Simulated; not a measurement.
# Mn2Sc2Ge2, RPBE: a self-consistent calculation at fixed positions

Program: an electronic-structure code (development build), plane waves with its own PAW datasets. The cell is a known structure type with other elements put in, then strained and with its atoms displaced. It was generated, and needn't be a real material.

## Input

Lengths are in Å, energies in eV and positions fractional. Keys for the starting density, mixing and convergence are left out.

```yaml
crystal:
  lattice:
    - [3.943538, 0.015775, -0.000146]
    - [0.015775, 3.946672, -0.005869]
    - [-0.000257, -0.01033, 6.930488]
  atoms:
    - { symbol: Mn, position: [0.000478, 0.002841, 0.999672] }
    - { symbol: Mn, position: [0.488291, 0.508859, 0.000458] }
    - { symbol: Sc, position: [0.50598, 0.005091, 0.664961] }
    - { symbol: Sc, position: [0.988106, 0.501298, 0.336313] }
    - { symbol: Ge, position: [0.489139, 0.010179, 0.182436] }
    - { symbol: Ge, position: [0.010061, 0.489758, 0.812092] }
kpoints:
  mp_grid: { grid: [5, 5, 3], shift: [0.5, 0.5, 0.0] }
magnetization:
  spin_polarized: false
scf:
  occupations: { method: fermi_dirac }
  lower_state_search: "off"
hamiltonian:
  pseudopotentials: { kind: paw }
  xc: rpbe
basis:
  ecutwfc: 420
```

## Result

- Free energy: -20690.3624 eV per cell, -3448.3937 eV per atom (its zero depends on the PAW datasets)
- Energy extrapolated to zero smearing: -20690.1988 eV per cell
- Valence electrons: 80
- k-points at the start of the run: 38
- Spin: not polarised

Electrons near each atom are the smooth valence density's integral over a sphere (radii in Å: Mn 1.40, Sc 1.40, Ge 1.40). The spheres may overlap, only waves up to 11 Å⁻¹ are summed, and the values aren't ionic charges.

| Atom | Electrons |
|---|---|
| Mn 1 | 14.91 |
| Mn 2 | 14.92 |
| Sc 3 | 9.38 |
| Sc 4 | 9.37 |
| Ge 5 | 13.45 |
| Ge 6 | 13.42 |

Long-wave Fourier components of the smooth valence density, as its integral over the cell times exp(-iG·r), in electrons:

| h k l | d, Å | Re | Im |
|---|---|---|---|
| 0 0 1 | 6.931 | 28.2 | 0.20 |
| 0 1 0 | 3.947 | 0.01 | -1.17 |
| 1 0 0 | 3.943 | 0.02 | -1.52 |
| 0 0 2 | 3.465 | 1.53 | -0.47 |
| 0 1 -1 | 3.434 | 0.14 | 7.02 |
| 1 0 -1 | 3.428 | -0.52 | -8.97 |
| 1 0 1 | 3.427 | -0.16 | 5.34 |
| 0 1 1 | 3.425 | 0.65 | -7.04 |
| 1 1 0 | 2.801 | -10.4 | -0.06 |
| 1 -1 0 | 2.779 | -10.3 | 0.94 |
| 0 1 -2 | 2.608 | 0.59 | 23.6 |
| 1 0 -2 | 2.603 | -0.09 | -22.8 |
| 1 0 2 | 2.603 | -0.58 | 22.3 |
| 0 1 2 | 2.600 | 0.17 | -21.2 |

This state isn't known to be the ground state.
